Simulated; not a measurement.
# BiO8Te2Ag, PBE: a self-consistent calculation at fixed positions

Program: an electronic-structure code (development build), plane waves with its own PAW datasets. The cell is disordered. It was generated, and needn't be a real material.

## Input

Lengths are in Å, energies in eV and positions fractional. Keys for the starting density, mixing and convergence are left out.

```yaml
crystal:
  lattice:
    - [5.570404, -0.270051, 0.539473]
    - [-0.481227, 6.844524, 1.375306]
    - [0.821869, 0.034837, 5.440431]
  atoms:
    - { symbol: Bi, position: [0.128694, 0.829136, 0.582701] }
    - { symbol: O, position: [0.034915, 0.426051, 0.84531] }
    - { symbol: O, position: [0.401303, 0.862901, 0.015426] }
    - { symbol: O, position: [0.672826, 0.391161, 0.08161] }
    - { symbol: O, position: [0.686801, 0.696414, 0.058423] }
    - { symbol: Te, position: [0.327459, 0.263505, 0.513387] }
    - { symbol: O, position: [0.010359, 0.493646, 0.436777] }
    - { symbol: O, position: [0.049039, 0.695639, 0.094447] }
    - { symbol: O, position: [0.812206, 0.17329, 0.740959] }
    - { symbol: O, position: [0.312125, 0.350045, 0.028945] }
    - { symbol: Ag, position: [0.595313, 0.62591, 0.62856] }
    - { symbol: Te, position: [0.807283, 0.045119, 0.226635] }
kpoints:
  mp_grid: { grid: [4, 3, 4], shift: [0.0, 0.5, 0.0] }
magnetization:
  spin_polarized: false
scf:
  occupations: { method: fermi_dirac }
  lower_state_search: "off"
hamiltonian:
  pseudopotentials: { kind: paw }
  xc: pbe
basis:
  ecutwfc: 420
```

## Result

- Free energy: -38454.9929 eV per cell, -3204.5827 eV per atom (its zero depends on the PAW datasets)
- Energy extrapolated to zero smearing: -38454.8381 eV per cell
- Valence electrons: 114
- k-points at the start of the run: 26
- Spin: not polarised

Electrons near each atom are the smooth valence density's integral over a sphere (radii in Å: Bi 1.40, O 0.95, Te 1.40, Ag 1.40). The spheres may overlap, only waves up to 11 Å⁻¹ are summed, and the values aren't ionic charges.

| Atom | Electrons |
|---|---|
| Bi 1 | 12.46 |
| O 2 | 5.20 |
| O 3 | 5.20 |
| O 4 | 5.20 |
| O 5 | 5.19 |
| Te 6 | 13.64 |
| O 7 | 5.25 |
| O 8 | 5.19 |
| O 9 | 5.23 |
| O 10 | 5.22 |
| Ag 11 | 17.75 |
| Te 12 | 13.65 |

Long-wave Fourier components of the smooth valence density, as its integral over the cell times exp(-iG·r), in electrons:

| h k l | d, Å | Re | Im |
|---|---|---|---|
| 0 1 0 | 6.792 | -9.70 | 4.71 |
| 1 0 0 | 5.373 | -0.20 | 4.97 |
| 0 0 1 | 5.204 | -9.49 | 4.52 |
| 0 1 1 | 4.659 | -4.40 | -12.3 |
| 1 -1 0 | 4.560 | 12.4 | 1.55 |
| 1 0 1 | 4.369 | 7.75 | 5.21 |
| 1 1 0 | 3.936 | 2.23 | 1.46 |
| 1 1 1 | 3.786 | 17.9 | 2.64 |
| 0 1 -1 | 3.750 | 6.82 | 11.7 |
| 1 -1 1 | 3.572 | -9.84 | 11.9 |
| 0 2 0 | 3.396 | -9.92 | -2.14 |
| 1 0 -1 | 3.320 | -5.18 | 14.6 |
| 1 -1 -1 | 3.303 | -15.2 | 3.09 |
| 0 2 1 | 3.185 | 7.22 | -0.36 |

This state isn't known to be the ground state.
